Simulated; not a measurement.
# Fe2Al4O8, PBE: a self-consistent calculation at fixed positions

Program: an electronic-structure code (development build), plane waves with its own PAW datasets. The cell is strained, with displaced atoms. It was generated, and needn't be a real material.

## Input

Lengths are in Å, energies in eV and positions fractional. Keys for the starting density, mixing and convergence are left out.

```yaml
crystal:
  lattice:
    - [-0.051133, 4.168858, 4.147677]
    - [4.127444, -0.006724, 4.103268]
    - [4.159474, 4.156479, -0.038754]
  atoms:
    - { symbol: Fe, position: [0.11987, 0.140511, 0.12139] }
    - { symbol: Fe, position: [0.870287, 0.858086, 0.868794] }
    - { symbol: Al, position: [0.509121, 0.509233, 0.483574] }
    - { symbol: Al, position: [0.963544, 0.525233, 0.514012] }
    - { symbol: Al, position: [0.506051, 0.509728, 0.013536] }
    - { symbol: Al, position: [0.50823, 0.99971, 0.500208] }
    - { symbol: O, position: [0.270019, 0.284456, 0.26295] }
    - { symbol: O, position: [0.285849, 0.740072, 0.716237] }
    - { symbol: O, position: [0.273195, 0.250364, 0.714679] }
    - { symbol: O, position: [0.731179, 0.265887, 0.749517] }
    - { symbol: O, position: [0.715045, 0.24356, 0.282749] }
    - { symbol: O, position: [0.744186, 0.731031, 0.743831] }
    - { symbol: O, position: [0.266969, 0.702894, 0.245] }
    - { symbol: O, position: [0.754004, 0.733925, 0.279511] }
kpoints:
  mp_grid: { grid: [4, 4, 4], shift: [0.5, 0.0, 0.0] }
magnetization:
  spin_polarized: false
scf:
  occupations: { method: fermi_dirac }
  lower_state_search: "off"
hamiltonian:
  pseudopotentials: { kind: paw }
  xc: pbe
basis:
  ecutwfc: 420
```

## Result

- Free energy: -15658.1409 eV per cell, -1118.4386 eV per atom (its zero depends on the PAW datasets)
- Energy extrapolated to zero smearing: -15657.8851 eV per cell
- Valence electrons: 92
- k-points at the start of the run: 32
- Spin: not polarised

Electrons near each atom are the smooth valence density's integral over a sphere (radii in Å: Fe 1.40, Al 1.40, O 0.95). The spheres may overlap, only waves up to 11 Å⁻¹ are summed, and the values aren't ionic charges.

| Atom | Electrons |
|---|---|
| Fe 1 | 15.65 |
| Fe 2 | 16.14 |
| Al 3 | 3.16 |
| Al 4 | 3.30 |
| Al 5 | 3.43 |
| Al 6 | 3.30 |
| O 7 | 5.75 |
| O 8 | 5.73 |
| O 9 | 5.74 |
| O 10 | 5.72 |
| O 11 | 5.82 |
| O 12 | 5.90 |
| O 13 | 5.80 |
| O 14 | 5.81 |

Long-wave Fourier components of the smooth valence density, as its integral over the cell times exp(-iG·r), in electrons:

| h k l | d, Å | Re | Im |
|---|---|---|---|
| 1 0 0 | 4.845 | 11.3 | 1.08 |
| 0 0 1 | 4.826 | 11.4 | 0.40 |
| 0 1 0 | 4.776 | 9.81 | 0.20 |
| 1 1 1 | 4.766 | -13.1 | -1.91 |
| 0 1 1 | 4.168 | -2.78 | 1.89 |
| 1 0 1 | 4.166 | -0.09 | -0.30 |
| 1 1 0 | 4.144 | -2.52 | 2.55 |
| 1 0 -1 | 2.969 | 23.8 | 0.34 |
| 1 -1 0 | 2.953 | 23.0 | 0.53 |
| 2 1 1 | 2.940 | -23.2 | -3.06 |
| 1 1 2 | 2.940 | -23.0 | -5.07 |
| 0 1 -1 | 2.936 | 22.5 | -1.51 |
| 1 2 1 | 2.910 | -23.5 | -2.08 |
| 1 -1 -1 | 2.530 | 11.1 | 0.34 |

This state isn't known to be the ground state.
